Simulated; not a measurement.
# RbPbV2O4Cl2, PBE: a self-consistent calculation at fixed positions

Program: an electronic-structure code (development build), plane waves with its own PAW datasets. The cell is a crystal's, with a point defect. It was generated, and needn't be a real material.

## Input

Lengths are in Å, energies in eV and positions fractional. Keys for the starting density, mixing and convergence are left out.

```yaml
crystal:
  lattice:
    - [5.304714, 0.033288, -0.027276]
    - [2.615982, -5.814445, -0.037764]
    - [0.026521, -0.021468, -5.253381]
  atoms:
    - { symbol: Rb, position: [0.410613, 0.260042, 0.709424] }
    - { symbol: Pb, position: [0.638972, 0.777551, 0.280652] }
    - { symbol: V, position: [0.099152, 0.839334, 0.684333] }
    - { symbol: V, position: [0.902565, 0.185579, 0.29332] }
    - { symbol: O, position: [0.202219, 0.994279, 0.974915] }
    - { symbol: O, position: [0.805051, 0.964717, 0.483764] }
    - { symbol: O, position: [0.834951, 0.940419, 0.007372] }
    - { symbol: O, position: [0.290696, 0.987237, 0.470729] }
    - { symbol: Cl, position: [0.743948, 0.492711, 0.696667] }
    - { symbol: Cl, position: [0.312088, 0.496442, 0.22863] }
kpoints:
  mp_grid: { grid: [4, 3, 4], shift: [0.0, 0.5, 0.0] }
magnetization:
  spin_polarized: false
scf:
  occupations: { method: fermi_dirac }
  lower_state_search: "off"
hamiltonian:
  pseudopotentials: { kind: paw }
  xc: pbe
basis:
  ecutwfc: 420
```

## Result

- Free energy: -25426.4764 eV per cell, -2542.6476 eV per atom (its zero depends on the PAW datasets)
- Energy extrapolated to zero smearing: -25426.3320 eV per cell
- Valence electrons: 87
- k-points at the start of the run: 26
- Spin: not polarised

Electrons near each atom are the smooth valence density's integral over a sphere (radii in Å: Rb 1.40, Pb 1.40, V 1.40, O 0.95, Cl 1.28). The spheres may overlap, only waves up to 11 Å⁻¹ are summed, and the values aren't ionic charges.

| Atom | Electrons |
|---|---|
| Rb 1 | 7.66 |
| Pb 2 | 12.25 |
| V 3 | 12.63 |
| V 4 | 11.94 |
| O 5 | 5.50 |
| O 6 | 5.83 |
| O 7 | 5.54 |
| O 8 | 5.71 |
| Cl 9 | 6.25 |
| Cl 10 | 6.21 |

Long-wave Fourier components of the smooth valence density, as its integral over the cell times exp(-iG·r), in electrons:

| h k l | d, Å | Re | Im |
|---|---|---|---|
| 0 1 0 | 5.831 | 22.1 | 6.87 |
| 0 0 1 | 5.253 | -11.9 | -6.00 |
| 1 0 0 | 4.851 | 7.41 | 4.28 |
| 1 1 0 | 4.806 | 11.2 | -1.31 |
| 0 1 1 | 3.919 | -3.50 | -1.92 |
| 0 1 -1 | 3.887 | -1.44 | 0.79 |
| 1 0 1 | 3.575 | 12.0 | 0.37 |
| 1 1 1 | 3.568 | -8.57 | 6.15 |
| 1 0 -1 | 3.553 | -11.1 | -4.63 |
| 1 1 -1 | 3.523 | 6.89 | -2.53 |
| 1 -1 0 | 3.154 | 13.0 | -0.28 |
| 1 2 0 | 3.117 | 5.23 | -5.06 |
| 0 2 0 | 2.915 | 2.94 | 10.6 |
| 1 -1 -1 | 2.705 | -25.1 | 3.49 |

This state isn't known to be the ground state.
